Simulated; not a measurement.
# Br4S4, PBEsol with spin-orbit coupling: a self-consistent calculation at fixed positions

Program: an electronic-structure code (development build), plane waves with its own PAW datasets. The cell is a known structure type with other elements put in, at an estimated volume. It was generated, and needn't be a real material.

## Input

Lengths are in Å, energies in eV and positions fractional. Keys for the starting density, mixing and convergence are left out.

```yaml
crystal:
  lattice:
    - [-13.455725, 0.0, 0.0]
    - [0.0, -3.225013, 2.538789]
    - [0.0, 3.225013, 2.538789]
  atoms:
    - { symbol: Br, position: [0.83361, 0.9389, 0.0611] }
    - { symbol: Br, position: [0.16639, 0.0611, 0.9389] }
    - { symbol: Br, position: [0.66639, 0.4389, 0.5611] }
    - { symbol: Br, position: [0.33361, 0.5611, 0.4389] }
    - { symbol: S, position: [0.94816, 0.1849, 0.4403] }
    - { symbol: S, position: [0.05184, 0.4403, 0.1849] }
    - { symbol: S, position: [0.55184, 0.6849, 0.9403] }
    - { symbol: S, position: [0.44816, 0.9403, 0.6849] }
kpoints:
  mp_grid: { grid: [2, 5, 5], shift: [0.5, 0.0, 0.0] }
magnetization:
  noncollinear: true
  spin_orbit: true
scf:
  occupations: { method: fermi_dirac }
hamiltonian:
  pseudopotentials: { kind: paw_fr }
  xc: pbesol
basis:
  ecutwfc: 420
```

## Result

- Free energy: -14486.5596 eV per cell, -1810.8199 eV per atom (its zero depends on the PAW datasets)
- Energy extrapolated to zero smearing: -14486.5594 eV per cell
- Valence electrons: 52
- k-points at the start of the run: 9
- Spin: spinor wavefunctions, with every site's spin moment under 0.01 μB

Electrons near each atom are the smooth valence density's integral over a sphere (radii in Å: Br 1.40, S 1.32). The spheres may overlap, only waves up to 11 Å⁻¹ are summed, and the values aren't ionic charges.

| Atom | Electrons |
|---|---|
| Br 1 | 6.02 |
| Br 2 | 6.02 |
| Br 3 | 6.02 |
| Br 4 | 6.02 |
| S 5 | 5.21 |
| S 6 | 5.21 |
| S 7 | 5.21 |
| S 8 | 5.21 |

Long-wave Fourier components of the smooth valence density, as its integral over the cell times exp(-iG·r), in electrons:

| h k l | d, Å | Re | Im |
|---|---|---|---|
| 2 0 0 | 6.728 | 4.36 | 0.00 |
| 1 0 1 | 3.825 | 3.81 | -8.32 |
| 1 0 -1 | 3.825 | 3.81 | 8.32 |
| 1 1 0 | 3.825 | 3.81 | -8.32 |
| 1 -1 0 | 3.825 | 3.81 | 8.32 |
| 2 0 1 | 3.432 | 2.44 | -4.67 |
| 2 0 -1 | 3.432 | -2.44 | -4.67 |
| 2 1 0 | 3.432 | -2.44 | 4.67 |
| 2 -1 0 | 3.432 | 2.44 | 4.67 |
| 4 0 0 | 3.364 | -3.73 | 0.00 |
| 0 1 -1 | 3.225 | 8.58 | 0.00 |
| 1 1 -1 | 3.136 | -10.6 | 0.00 |
| 1 -1 1 | 3.136 | 10.6 | 0.00 |
| 3 0 1 | 2.981 | -11.7 | -3.48 |

This state isn't known to be the ground state.
